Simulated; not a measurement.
# Ag3Y3Mg3, r2SCAN0: a self-consistent calculation at fixed positions

Program: an electronic-structure code (development build), plane waves with its own PAW datasets. The cell is a crystal's, with a point defect. It was generated, and needn't be a real material.

## Input

Lengths are in Å, energies in eV and positions fractional. Keys for the starting density, mixing and convergence are left out.

```yaml
crystal:
  lattice:
    - [3.729785, 6.561838, 0.005824]
    - [-4.064244, 6.754938, 0.007403]
    - [-0.000853, 0.004125, 4.089634]
  atoms:
    - { symbol: Ag, position: [0.593096, 0.40523, 0.502864] }
    - { symbol: "Y", position: [0.411279, 0.998129, 0.480469] }
    - { symbol: "Y", position: [0.001177, 0.585106, 0.524746] }
    - { symbol: "Y", position: [0.335773, 0.334164, 0.012696] }
    - { symbol: Ag, position: [0.667679, 0.680464, 0.982077] }
    - { symbol: Ag, position: [0.024785, 0.005691, 0.467622] }
    - { symbol: Mg, position: [0.242652, 0.752568, 0.998464] }
    - { symbol: Mg, position: [0.745484, 0.006904, 0.002214] }
    - { symbol: Mg, position: [0.996432, 0.276949, 0.963446] }
kpoints:
  mp_grid: { grid: [2, 2, 3], shift: [0, 0, 0] }
magnetization:
  spin_polarized: false
scf:
  occupations: { method: fermi_dirac }
hamiltonian:
  pseudopotentials: { kind: paw }
  xc: r2scan0
basis:
  ecutwfc: 500
```

## Result

The hybrid ran on the mesh above. Its free energy and density were then corrected to a 3×3×5 mesh, by adding the change that an r2SCAN run showed between the two meshes.

- Free energy: -40165.2241 eV per cell, -4462.8027 eV per atom (its zero depends on the PAW datasets)
- Valence electrons: 120
- k-points at the start of the run: 8
- Spin: not polarised

Electrons near each atom are the smooth valence density's integral over a sphere (radii in Å: Ag 1.40, Y 1.40, Mg 1.40). The spheres may overlap, only waves up to 11 Å⁻¹ are summed, and the values aren't ionic charges.

| Atom | Electrons |
|---|---|
| Ag 1 | 17.96 |
| Y 2 | 8.81 |
| Y 3 | 8.83 |
| Y 4 | 9.04 |
| Ag 5 | 18.14 |
| Ag 6 | 18.17 |
| Mg 7 | 8.94 |
| Mg 8 | 8.93 |
| Mg 9 | 9.01 |

Long-wave Fourier components of the smooth valence density, as the integral over the cell of the density times exp(-iG·r), in electrons:

| h k l | d, Å | Re | Im |
|---|---|---|---|
| 0 1 0 | 6.871 | -0.09 | 1.91 |
| 1 1 0 | 6.652 | 12.3 | -9.10 |
| 1 0 0 | 6.579 | 0.05 | 9.37 |
| 0 0 1 | 4.090 | 2.20 | 0.40 |
| 1 2 0 | 3.939 | 14.0 | -6.00 |
| 1 -1 0 | 3.893 | 20.3 | -6.06 |
| 2 1 0 | 3.774 | 11.5 | -5.12 |
| 0 1 1 | 3.516 | -6.11 | 7.20 |
| 0 1 -1 | 3.512 | -4.79 | 18.1 |
| 1 1 1 | 3.487 | -19.7 | -6.53 |
| 1 1 -1 | 3.481 | -23.8 | 0.61 |
| 1 0 1 | 3.474 | -7.68 | 4.39 |
| 1 0 -1 | 3.472 | -2.56 | 4.92 |
| 0 2 0 | 3.436 | 8.82 | 3.51 |

This state isn't known to be the ground state.
